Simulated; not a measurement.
# V, a composed functional: a self-consistent calculation at fixed positions

Program: an electronic-structure code (development build), plane waves with its own PAW datasets. The cell is a known structure type with other elements put in, at an estimated volume. It was generated, and needn't be a real material.

## Input

Lengths are in Å, energies in eV and positions fractional. Keys for the starting density, mixing and convergence are left out.

```yaml
crystal:
  lattice:
    - [0.0, 1.931576, 1.931576]
    - [1.931576, 0.0, 1.931576]
    - [1.931576, 1.931576, 0.0]
  atoms:
    - { symbol: V, position: [0.0, 0.0, 0.0] }
kpoints:
  mp_grid: { grid: [5, 5, 5], shift: [0, 0, 0] }
magnetization:
  spin_polarized: false
scf:
  occupations: { method: fermi_dirac }
hamiltonian:
  pseudopotentials: { kind: paw }
  xc:
    exchange: pbe
    correlation: pbe
    exx: { coeff: 0.312, omega: 0.139 }
basis:
  ecutwfc: 420
```

## Result

The hybrid ran on the mesh above. Its free energy and density were then corrected to a 8×8×8 mesh, by adding the change that a PBE run showed between the two meshes.

- Free energy: -2910.1989 eV per cell, -2910.1989 eV per atom (its zero depends on the PAW datasets)
- Valence electrons: 13
- k-points at the start of the run: 10
- Spin: not polarised

Electrons near each atom are the smooth valence density's integral over a sphere (radii in Å: V 1.40). The spheres may overlap, only waves up to 11 Å⁻¹ are summed, and the values aren't ionic charges.

| Atom | Electrons |
|---|---|
| V 1 | 12.28 |

Long-wave Fourier components of the smooth valence density, as its integral over the cell times exp(-iG·r), in electrons:

| h k l | d, Å | Re | Im |
|---|---|---|---|
| 0 1 0 | 2.230 | 6.28 | 0.00 |
| 1 0 0 | 2.230 | 6.28 | 0.00 |
| 1 1 1 | 2.230 | 6.28 | 0.00 |
| 0 0 1 | 2.230 | 6.28 | 0.00 |
| 0 1 1 | 1.932 | 5.34 | 0.00 |
| 1 0 1 | 1.932 | 5.34 | 0.00 |
| 1 1 0 | 1.932 | 5.34 | 0.00 |
| 0 1 -1 | 1.366 | 3.14 | 0.00 |
| 1 0 -1 | 1.366 | 3.14 | 0.00 |
| 1 1 2 | 1.366 | 3.14 | 0.00 |
| 1 2 1 | 1.366 | 3.14 | 0.00 |
| 1 -1 0 | 1.366 | 3.14 | 0.00 |
| 2 1 1 | 1.366 | 3.14 | 0.00 |
| 0 2 1 | 1.165 | 2.02 | 0.00 |

This state isn't known to be the ground state.
